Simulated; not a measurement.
# NbZrF6, a composed functional +U: a self-consistent calculation at fixed positions

Program: an electronic-structure code (development build), plane waves with its own PAW datasets. The cell is a known structure type with other elements put in, at an estimated volume. It was generated, and needn't be a real material.

## Input

Lengths are in Å, energies in eV and positions fractional. Keys for the starting density, mixing and convergence are left out.

```yaml
crystal:
  lattice:
    - [0.0, 5.658382, 0.0]
    - [5.658382, 0.0, 0.0]
    - [2.829191, 2.829191, -4.316658]
  atoms:
    - { symbol: Nb, position: [0.0, 0.0, 0.0] }
    - { symbol: Zr, position: [0.5, 0.5, 0.0] }
    - { symbol: F, position: [0.244, 0.244, 0.0] }
    - { symbol: F, position: [0.244, 0.756, 0.0] }
    - { symbol: F, position: [0.756, 0.756, 0.0] }
    - { symbol: F, position: [0.756, 0.244, 0.0] }
    - { symbol: F, position: [0.216, 0.216, 0.568] }
    - { symbol: F, position: [0.784, 0.784, 0.432] }
kpoints:
  mp_grid: { grid: [4, 4, 4], shift: [0.0, 0.0, 0.0] }
magnetization:
  spin_polarized: false
scf:
  occupations: { method: fermi_dirac }
  lower_state_search: "off"
hamiltonian:
  pseudopotentials: { kind: paw }
  xc: { exchange: { slater: 0.48, rpw86: 0.52 }, correlation: pbe }
  hubbard:
    projectors: all-electron-ortho-atomic
    sites: [{ species: Nb, l: d, u_eff: 1.95 }]
basis:
  ecutwfc: 420
```

## Result

- Free energy: -13436.2068 eV per cell, -1679.5258 eV per atom (its zero depends on the PAW datasets)
- Energy extrapolated to zero smearing: -13436.1175 eV per cell
- Valence electrons: 67
- k-points at the start of the run: 13
- Spin: not polarised

Electrons near each atom are the smooth valence density's integral over a sphere (radii in Å: Nb 1.40, Zr 1.40, F 0.96). The spheres may overlap, only waves up to 11 Å⁻¹ are summed, and the values aren't ionic charges.

| Atom | Electrons |
|---|---|
| Nb 1 | 12.55 |
| Zr 2 | 10.30 |
| F 3 | 6.79 |
| F 4 | 6.79 |
| F 5 | 6.79 |
| F 6 | 6.79 |
| F 7 | 6.76 |
| F 8 | 6.76 |

Eigenvalues of the Hubbard occupation matrices (for one spin):

- Nb 1 4d: 0.23 0.25 0.30 0.30 0.56

Long-wave Fourier components of the smooth valence density, as its integral over the cell times exp(-iG·r), in electrons:

| h k l | d, Å | Re | Im |
|---|---|---|---|
| 0 1 0 | 4.732 | 4.64 | 0.00 |
| 0 1 1 | 4.732 | 4.64 | 0.00 |
| 1 0 0 | 4.732 | 4.64 | 0.00 |
| 1 0 1 | 4.732 | 4.64 | 0.00 |
| 0 0 1 | 4.317 | 30.7 | 0.00 |
| 1 1 1 | 4.001 | 28.5 | 0.00 |
| 1 -1 0 | 4.001 | 28.5 | 0.00 |
| 1 1 0 | 2.934 | 2.61 | 0.00 |
| 1 1 2 | 2.934 | 2.61 | 0.00 |
| 1 -1 1 | 2.934 | 2.61 | 0.00 |
| 1 -1 -1 | 2.934 | 2.61 | 0.00 |
| 0 2 1 | 2.829 | 1.33 | 0.00 |
| 2 0 1 | 2.829 | 1.33 | 0.00 |
| 0 1 2 | 2.565 | -4.47 | 0.00 |

This state isn't known to be the ground state.
